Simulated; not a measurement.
# Ag4Cl4, r2SCAN with spin-orbit coupling: a self-consistent calculation at fixed positions

Program: an electronic-structure code (development build), plane waves with its own PAW datasets. The cell is strained, with displaced atoms. It was generated, and needn't be a real material.

## Input

Lengths are in Å, energies in eV and positions fractional. Keys for the starting density, mixing and convergence are left out.

```yaml
crystal:
  lattice:
    - [-2.742862, 2.790946, 5.487129]
    - [2.887745, -2.912302, 5.620248]
    - [2.773824, 2.810144, 0.005882]
  atoms:
    - { symbol: Ag, position: [0.300498, 0.248158, 0.035183] }
    - { symbol: Ag, position: [0.206928, 0.744575, 0.440619] }
    - { symbol: Ag, position: [0.73379, 0.275, 0.510984] }
    - { symbol: Ag, position: [0.763155, 0.804008, 0.051209] }
    - { symbol: Cl, position: [0.068359, 0.998795, 0.037945] }
    - { symbol: Cl, position: [0.951901, 0.557742, 0.525725] }
    - { symbol: Cl, position: [0.469905, 8.0e-06, 0.464731] }
    - { symbol: Cl, position: [0.463859, 0.519985, 0.000542] }
kpoints:
  mp_grid: { grid: [3, 3, 5], shift: [0.0, 0.0, 0.0] }
magnetization:
  noncollinear: true
  spin_orbit: true
scf:
  occupations: { method: fermi_dirac }
hamiltonian:
  pseudopotentials: { kind: paw_fr }
  xc: r2scan
basis:
  ecutwfc: 500
```

## Result

- Free energy: -34721.7997 eV per cell, -4340.2250 eV per atom (its zero depends on the PAW datasets)
- Energy extrapolated to zero smearing: -34721.7995 eV per cell
- Valence electrons: 104
- k-points at the start of the run: 23
- Spin: spinor wavefunctions, with every site's spin moment under 0.01 μB

Electrons near each atom are the smooth valence density's integral over a sphere (radii in Å: Ag 1.40, Cl 1.28). The spheres may overlap, only waves up to 11 Å⁻¹ are summed, and the values aren't ionic charges.

| Atom | Electrons |
|---|---|
| Ag 1 | 17.97 |
| Ag 2 | 18.05 |
| Ag 3 | 17.76 |
| Ag 4 | 17.89 |
| Cl 5 | 6.28 |
| Cl 6 | 6.25 |
| Cl 7 | 6.26 |
| Cl 8 | 6.25 |

Long-wave Fourier components of the smooth valence density, as its integral over the cell times exp(-iG·r), in electrons:

| h k l | d, Å | Re | Im |
|---|---|---|---|
| 0 1 0 | 6.602 | 3.10 | 2.23 |
| 1 0 0 | 6.395 | -1.64 | -1.91 |
| 1 1 0 | 5.551 | 0.98 | 13.4 |
| 1 -1 0 | 4.005 | 0.02 | -12.6 |
| 0 0 1 | 3.948 | -0.02 | -13.7 |
| 1 2 0 | 3.403 | -13.6 | -1.27 |
| 0 1 -1 | 3.402 | -0.03 | 2.66 |
| 1 0 1 | 3.378 | -10.5 | -4.26 |
| 0 1 1 | 3.376 | 13.5 | -5.16 |
| 1 0 -1 | 3.341 | -0.36 | -3.79 |
| 2 1 0 | 3.317 | 6.82 | -2.50 |
| 0 2 0 | 3.301 | -35.5 | 7.85 |
| 1 1 1 | 3.223 | -30.6 | 7.71 |
| 1 1 -1 | 3.212 | -37.7 | 3.14 |

This state isn't known to be the ground state.
